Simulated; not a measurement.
# Au2Ca2Sn2, PBEsol: a self-consistent calculation at fixed positions

Program: an electronic-structure code (development build), plane waves with its own PAW datasets. The cell is a known structure type with other elements put in, then strained and with its atoms displaced. It was generated, and needn't be a real material.

## Input

Lengths are in Å, energies in eV and positions fractional. Keys for the starting density, mixing and convergence are left out.

```yaml
crystal:
  lattice:
    - [2.223919, 3.791437, -0.001213]
    - [-2.276001, 3.821507, -0.006063]
    - [0.008201, -0.007103, 7.561593]
  atoms:
    - { symbol: Au, position: [0.315101, 0.313056, 0.254417] }
    - { symbol: Au, position: [0.667016, 0.647269, 0.753118] }
    - { symbol: Ca, position: [0.991246, 0.982876, 0.021257] }
    - { symbol: Ca, position: [0.02205, 0.921375, 0.486663] }
    - { symbol: Sn, position: [0.296005, 0.319403, 0.767633] }
    - { symbol: Sn, position: [0.696575, 0.642526, 0.27797] }
kpoints:
  mp_grid: { grid: [5, 5, 3], shift: [0.5, 0.0, 0.0] }
magnetization:
  spin_polarized: false
scf:
  occupations: { method: fermi_dirac }
  lower_state_search: "off"
hamiltonian:
  pseudopotentials: { kind: paw }
  xc: pbesol
basis:
  ecutwfc: 420
```

## Result

- Free energy: -41504.1060 eV per cell, -6917.3510 eV per atom (its zero depends on the PAW datasets)
- Energy extrapolated to zero smearing: -41504.0589 eV per cell
- Valence electrons: 86
- k-points at the start of the run: 38
- Spin: not polarised

Electrons near each atom are the smooth valence density's integral over a sphere (radii in Å: Au 1.40, Ca 1.40, Sn 1.40). The spheres may overlap, only waves up to 11 Å⁻¹ are summed, and the values aren't ionic charges.

| Atom | Electrons |
|---|---|
| Au 1 | 18.16 |
| Au 2 | 18.09 |
| Ca 3 | 8.54 |
| Ca 4 | 8.60 |
| Sn 5 | 12.57 |
| Sn 6 | 12.68 |

Long-wave Fourier components of the smooth valence density, as its integral over the cell times exp(-iG·r), in electrons:

| h k l | d, Å | Re | Im |
|---|---|---|---|
| 0 0 1 | 7.562 | -1.01 | -1.80 |
| 0 1 0 | 3.897 | -11.6 | 1.00 |
| 1 0 0 | 3.851 | -5.19 | -1.40 |
| 1 1 0 | 3.806 | -14.8 | -1.16 |
| 0 0 2 | 3.781 | -33.3 | 6.17 |
| 0 1 -1 | 3.468 | 8.19 | -1.62 |
| 0 1 1 | 3.460 | -5.72 | -6.26 |
| 1 0 1 | 3.433 | -5.92 | -3.01 |
| 1 0 -1 | 3.430 | 6.45 | 1.57 |
| 1 1 -1 | 3.402 | -7.56 | -0.24 |
| 1 1 1 | 3.397 | 8.57 | 0.94 |
| 0 1 -2 | 2.717 | 27.8 | 8.71 |
| 0 1 2 | 2.710 | 26.6 | 1.98 |
| 1 0 2 | 2.699 | 23.1 | -1.79 |

This state isn't known to be the ground state.
